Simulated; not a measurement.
# Rh2Se4Hg, PBE with spin-orbit coupling: a self-consistent calculation at fixed positions

Program: an electronic-structure code (development build), plane waves with its own PAW datasets. The cell is a known structure type with other elements put in, at an estimated volume. It was generated, and needn't be a real material.

## Input

Lengths are in Å, energies in eV and positions fractional. Keys for the starting density, mixing and convergence are left out.

```yaml
crystal:
  lattice:
    - [0.0, 5.176102, 0.0]
    - [5.176102, 0.0, 0.0]
    - [2.588051, 2.588051, -5.006898]
  atoms:
    - { symbol: Rh, position: [0.75, 0.25, 0.5], spin: 1, spin_axis: [0.41729, 0.41729, -0.8073] }
    - { symbol: Se, position: [0.3738, 0.4384, 0.7104] }
    - { symbol: Se, position: [0.5616, 0.0842, 0.2896] }
    - { symbol: Se, position: [0.9158, 0.8512, 0.7104] }
    - { symbol: Se, position: [0.1488, 0.6262, 0.2896] }
    - { symbol: Rh, position: [0.5, 0.5, 0.0], spin: 1, spin_axis: [0.41729, 0.41729, -0.8073] }
    - { symbol: Hg, position: [0.0, 0.0, 0.0] }
kpoints:
  mp_grid: { grid: [4, 4, 4], shift: [0.0, 0.0, 0.5] }
magnetization:
  noncollinear: true
  spin_orbit: true
scf:
  occupations: { method: fermi_dirac }
hamiltonian:
  pseudopotentials: { kind: paw_fr }
  xc: pbe
basis:
  ecutwfc: 420
```

## Result

- Free energy: -48538.6996 eV per cell, -6934.0999 eV per atom (its zero depends on the PAW datasets)
- Energy extrapolated to zero smearing: -48538.6205 eV per cell
- Valence electrons: 118
- k-points at the start of the run: 64
- Spin: spinor wavefunctions, with every site's spin moment under 0.01 μB

Electrons near each atom are the smooth valence density's integral over a sphere (radii in Å: Rh 1.40, Se 1.40, Hg 1.40). The spheres may overlap, only waves up to 11 Å⁻¹ are summed, and the values aren't ionic charges.

| Atom | Electrons |
|---|---|
| Rh 1 | 16.59 |
| Se 2 | 15.40 |
| Se 3 | 15.40 |
| Se 4 | 15.40 |
| Se 5 | 15.40 |
| Rh 6 | 16.69 |
| Hg 7 | 19.01 |

Long-wave Fourier components of the smooth valence density, as its integral over the cell times exp(-iG·r), in electrons:

| h k l | d, Å | Re | Im |
|---|---|---|---|
| 0 0 1 | 5.007 | 3.12 | 0.00 |
| 0 1 0 | 4.598 | 0.03 | -5.32 |
| 0 1 1 | 4.598 | 0.03 | 5.32 |
| 1 0 0 | 4.598 | 0.03 | 5.32 |
| 1 0 1 | 4.598 | 0.03 | -5.32 |
| 1 1 1 | 3.660 | 12.5 | 0.00 |
| 1 -1 0 | 3.660 | 12.5 | 0.00 |
| 1 1 0 | 2.955 | 33.8 | 39.7 |
| 1 1 2 | 2.955 | 33.8 | -39.7 |
| 1 -1 1 | 2.955 | 33.8 | 39.7 |
| 1 -1 -1 | 2.955 | 33.8 | -39.7 |
| 0 1 2 | 2.805 | 4.32 | -13.4 |
| 0 1 -1 | 2.805 | 4.32 | 13.4 |
| 1 0 2 | 2.805 | 4.32 | 13.4 |

This state isn't known to be the ground state.
